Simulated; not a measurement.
# SnI4, PBE: a self-consistent calculation at fixed positions

Program: an electronic-structure code (development build), plane waves with its own PAW datasets. The cell is strained, with displaced atoms. It was generated, and needn't be a real material.

## Input

Lengths are in Å, energies in eV and positions fractional. Keys for the starting density, mixing and convergence are left out.

```yaml
crystal:
  lattice:
    - [6.038907, 0.094059, -0.049786]
    - [0.094059, 6.016684, 0.05609]
    - [-0.049786, 0.05609, 6.378676]
  atoms:
    - { symbol: Sn, position: [0.002438, 0.01276, 0.00349] }
    - { symbol: I, position: [0.258824, 0.237266, 0.244594] }
    - { symbol: I, position: [0.759793, 0.75114, 0.246285] }
    - { symbol: I, position: [0.249739, 0.750193, 0.736209] }
    - { symbol: I, position: [0.758649, 0.236067, 0.747589] }
kpoints:
  mp_grid: { grid: [3, 3, 3], shift: [0.0, 0.0, 0.5] }
magnetization:
  spin_polarized: false
scf:
  occupations: { method: fermi_dirac }
  lower_state_search: "off"
hamiltonian:
  pseudopotentials: { kind: paw }
  xc: pbe
basis:
  ecutwfc: 420
```

## Result

- Free energy: -36077.1506 eV per cell, -7215.4301 eV per atom (its zero depends on the PAW datasets)
- Energy extrapolated to zero smearing: -36077.1504 eV per cell
- Valence electrons: 82
- k-points at the start of the run: 14
- Spin: not polarised

Electrons near each atom are the smooth valence density's integral over a sphere (radii in Å: Sn 1.40, I 1.40). The spheres may overlap, only waves up to 11 Å⁻¹ are summed, and the values aren't ionic charges.

| Atom | Electrons |
|---|---|
| Sn 1 | 12.33 |
| I 2 | 15.11 |
| I 3 | 15.09 |
| I 4 | 15.07 |
| I 5 | 15.14 |

Long-wave Fourier components of the smooth valence density, as its integral over the cell times exp(-iG·r), in electrons:

| h k l | d, Å | Re | Im |
|---|---|---|---|
| 0 0 1 | 6.377 | 11.4 | -0.26 |
| 1 0 0 | 6.036 | 12.7 | -0.24 |
| 0 1 0 | 6.014 | 14.4 | -0.74 |
| 1 0 -1 | 4.420 | 10.1 | 0.24 |
| 0 1 1 | 4.416 | 10.1 | -2.14 |
| 1 0 1 | 4.348 | 10.0 | 1.05 |
| 0 1 -1 | 4.335 | 10.0 | -1.68 |
| 1 1 0 | 4.329 | 10.1 | 0.02 |
| 1 -1 0 | 4.195 | 9.90 | 0.04 |
| 1 1 1 | 3.584 | 7.49 | 45.2 |
| 1 1 -1 | 3.579 | 7.27 | -46.9 |
| 1 -1 -1 | 3.545 | 14.8 | 46.4 |
| 1 -1 1 | 3.466 | 7.12 | -44.7 |
| 0 0 2 | 3.189 | -33.9 | -3.74 |

This state isn't known to be the ground state.
